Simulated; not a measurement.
# U3Si, r2SCAN: a self-consistent calculation at fixed positions

Program: an electronic-structure code (development build), plane waves with its own PAW datasets. The cell matches entry 1534279 of the Crystallography Open Database, at 1.002 times its volume per atom.

## Input

Lengths are in Å, energies in eV and positions fractional. Keys for the starting density, mixing and convergence are left out.

```yaml
crystal:
  lattice:
    - [4.34966509, 0.0, 0.0]
    - [0.0, 4.34966509, 0.0]
    - [0.0, 0.0, 4.34966509]
  atoms:
    - { symbol: U, position: [0.0, 0.5, 0.5] }
    - { symbol: U, position: [0.5, 0.0, 0.5] }
    - { symbol: U, position: [0.5, 0.5, 0.0] }
    - { symbol: Si, position: [0.0, 0.0, 0.0] }
kpoints:
  mp_grid: { grid: [4, 4, 4], shift: [0.0, 0.0, 0.0] }
magnetization:
  spin_polarized: true
scf:
  occupations: { method: fermi_dirac }
hamiltonian:
  pseudopotentials: { kind: paw }
  xc: r2scan
basis:
  ecutwfc: 500
```

## Result

- Free energy: -42937.1151 eV per cell, -10734.2788 eV per atom (its zero depends on the PAW datasets)
- Energy extrapolated to zero smearing: -42936.9769 eV per cell
- Valence electrons: 46
- k-points at the start of the run: 10
- Spin: collinear
- Total spin moment of the cell: about 2.9 μB

Electrons near each atom are the smooth valence density's integral over a sphere (radii in Å: U 1.40, Si 1.40). The spheres may overlap, only waves up to 11 Å⁻¹ are summed, and the values aren't ionic charges. The spin moments are the program's own, from other spheres that don't overlap.

| Atom | Electrons | Spin moment, μB |
|---|---|---|
| U 1 | 11.27 | 0.87 |
| U 2 | 11.27 | 0.87 |
| U 3 | 11.27 | 0.87 |
| Si 4 | 3.49 | -0.04 |

Long-wave Fourier components of the smooth valence density, as the integral over the cell of the density times exp(-iG·r), in electrons:

| h k l | d, Å | Re | Im |
|---|---|---|---|
| 0 0 1 | 4.350 | -6.54 | 0.00 |
| 0 1 0 | 4.350 | -6.54 | 0.00 |
| 1 0 0 | 4.350 | -6.54 | 0.00 |
| 0 1 1 | 3.076 | -4.43 | 0.00 |
| 0 1 -1 | 3.076 | -4.43 | 0.00 |
| 1 0 1 | 3.076 | -4.43 | 0.00 |
| 1 0 -1 | 3.076 | -4.43 | 0.00 |
| 1 1 0 | 3.076 | -4.43 | 0.00 |
| 1 -1 0 | 3.076 | -4.43 | 0.00 |
| 1 1 1 | 2.511 | 11.8 | 0.00 |
| 1 1 -1 | 2.511 | 11.8 | 0.00 |
| 1 -1 1 | 2.511 | 11.8 | 0.00 |
| 1 -1 -1 | 2.511 | 11.8 | 0.00 |
| 0 0 2 | 2.175 | 7.64 | 0.00 |

This state isn't known to be the ground state. An open f shell has many self-consistent states, and a run often ends in a higher one.
